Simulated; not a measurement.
# Rh4Sc2, a composed functional: a self-consistent calculation at fixed positions

Program: an electronic-structure code (development build), plane waves with its own PAW datasets. The system is an isolated atom, molecule or cluster in a periodic box.

## Input

Lengths are in Å, energies in eV and positions fractional. Keys for the starting density, mixing and convergence are left out.

```yaml
crystal:
  lattice:
    - [12.397345, 0.0, 0.0]
    - [0.0, 12.132685, 0.0]
    - [0.0, 0.0, 10.541127]
  atoms:
    - { symbol: Rh, position: [0.452931098, 0.502130343, 0.398852859] }
    - { symbol: Sc, position: [0.440623705, 0.616662216, 0.623836301] }
    - { symbol: Sc, position: [0.680158192, 0.532058059, 0.387575931] }
    - { symbol: Rh, position: [0.361889741, 0.406451795, 0.60480012] }
    - { symbol: Rh, position: [0.58888646, 0.326818789, 0.376163699] }
    - { symbol: Rh, position: [0.319841808, 0.673181211, 0.432575438] }
kpoints:
  mp_grid: { grid: [1, 1, 1], shift: [0.0, 0.0, 0.0] }
magnetization:
  spin_polarized: false
scf:
  occupations: { method: fermi_dirac }
  lower_state_search: "off"
hamiltonian:
  pseudopotentials: { kind: paw }
  xc: { exchange: r2scan, correlation: pbesol }
basis:
  ecutwfc: 500
```

## Result

- Free energy: -29964.3034 eV per cell, -4994.0506 eV per atom (its zero depends on the PAW datasets)
- Energy extrapolated to zero smearing: -29964.0759 eV per cell
- Valence electrons: 90
- k-points at the start of the run: 1
- Spin: not polarised

Electrons near each atom are the smooth valence density's integral over a sphere (radii in Å: Rh 1.40, Sc 1.40). The spheres may overlap, only waves up to 11 Å⁻¹ are summed, and the values aren't ionic charges.

| Atom | Electrons |
|---|---|
| Rh 1 | 16.01 |
| Sc 2 | 9.40 |
| Sc 3 | 9.25 |
| Rh 4 | 15.90 |
| Rh 5 | 15.90 |
| Rh 6 | 15.97 |

Long-wave Fourier components of the smooth valence density, as its integral over the cell times exp(-iG·r), in electrons:

| h k l | d, Å | Re | Im |
|---|---|---|---|
| 1 0 0 | 12.397 | -61.8 | -18.1 |
| 0 1 0 | 12.133 | -63.7 | -0.13 |
| 0 0 1 | 10.541 | -67.9 | -17.5 |
| 1 1 0 | 8.671 | 59.3 | 16.2 |
| 1 -1 0 | 8.671 | 30.1 | 7.08 |
| 1 0 1 | 8.031 | 58.9 | 27.9 |
| 1 0 -1 | 8.031 | 33.1 | 4.90 |
| 0 1 1 | 7.957 | 46.0 | 8.42 |
| 0 1 -1 | 7.957 | 49.8 | -12.9 |
| 1 1 1 | 6.697 | -50.1 | -31.1 |
| 1 1 -1 | 6.697 | -40.3 | 6.30 |
| 1 -1 1 | 6.697 | -37.7 | -3.73 |
| 1 -1 -1 | 6.697 | -5.38 | -12.1 |
| 2 0 0 | 6.199 | 8.08 | 20.6 |

This state isn't known to be the ground state.
